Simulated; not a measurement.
# Ta2O6Ag2, LC-ωPBE: a self-consistent calculation at fixed positions

Program: an electronic-structure code (development build), plane waves with its own PAW datasets. The cell is strained, with displaced atoms. It was generated, and needn't be a real material.

## Input

Lengths are in Å, energies in eV and positions fractional. Keys for the starting density, mixing and convergence are left out.

```yaml
crystal:
  lattice:
    - [5.58525, -0.101399, -0.107633]
    - [-2.880439, 4.720652, -0.013142]
    - [-0.030474, -3.177242, 4.677292]
  atoms:
    - { symbol: Ta, position: [0.983795, 0.992115, 0.998228] }
    - { symbol: Ta, position: [0.492682, 0.98393, 0.483557] }
    - { symbol: O, position: [0.8221, 0.523813, 0.756393] }
    - { symbol: O, position: [0.22899, 0.041882, 0.749965] }
    - { symbol: O, position: [0.688273, 0.925806, 0.749316] }
    - { symbol: O, position: [0.756423, 0.961329, 0.264661] }
    - { symbol: O, position: [0.19944, 0.505861, 0.258387] }
    - { symbol: O, position: [0.301206, 0.048856, 0.255578] }
    - { symbol: Ag, position: [0.258342, 0.51319, 0.739582] }
    - { symbol: Ag, position: [0.760779, 0.494905, 0.239205] }
kpoints:
  mp_grid: { grid: [3, 3, 2], shift: [0, 0, 0] }
magnetization:
  spin_polarized: false
scf:
  occupations: { method: fermi_dirac, width: 0.116 }
hamiltonian:
  pseudopotentials: { kind: paw }
  xc: lc_wpbe
basis:
  ecutwfc: 420
```

## Result

The hybrid ran on the mesh above. Its free energy and density were then corrected to a 4×5×4 mesh, by adding the change that a PBE run showed between the two meshes.

- Free energy: -38439.0055 eV per cell, -3843.9005 eV per atom (its zero depends on the PAW datasets)
- Valence electrons: 100
- k-points at the start of the run: 10
- Spin: not polarised

Electrons near each atom are the smooth valence density's integral over a sphere (radii in Å: Ta 1.40, O 0.95, Ag 1.40). The spheres may overlap, only waves up to 11 Å⁻¹ are summed, and the values aren't ionic charges.

| Atom | Electrons |
|---|---|
| Ta 1 | 11.94 |
| Ta 2 | 11.73 |
| O 3 | 5.86 |
| O 4 | 5.76 |
| O 5 | 5.84 |
| O 6 | 5.83 |
| O 7 | 5.91 |
| O 8 | 5.81 |
| Ag 9 | 17.91 |
| Ag 10 | 17.85 |

Long-wave Fourier components of the smooth valence density, as its integral over the cell times exp(-iG·r), in electrons:

| h k l | d, Å | Re | Im |
|---|---|---|---|
| 0 0 1 | 4.629 | -0.68 | -0.73 |
| 1 -1 0 | 4.623 | -1.57 | 1.06 |
| 0 1 -1 | 4.463 | 3.09 | 0.43 |
| 1 0 0 | 4.398 | 1.43 | 0.08 |
| 1 0 -1 | 3.988 | -4.19 | 3.32 |
| 1 -1 1 | 3.952 | -4.28 | 0.55 |
| 0 1 0 | 3.821 | -4.18 | 3.58 |
| 1 -1 -1 | 2.853 | 28.1 | -4.98 |
| 0 1 -2 | 2.825 | 28.0 | -5.94 |
| 2 -1 0 | 2.790 | 25.9 | -2.39 |
| 1 -2 1 | 2.762 | 25.9 | 1.79 |
| 1 0 1 | 2.733 | 27.5 | 2.48 |
| 1 1 -1 | 2.674 | 24.5 | -1.50 |
| 1 0 -2 | 2.444 | -0.75 | 1.30 |

This state isn't known to be the ground state.
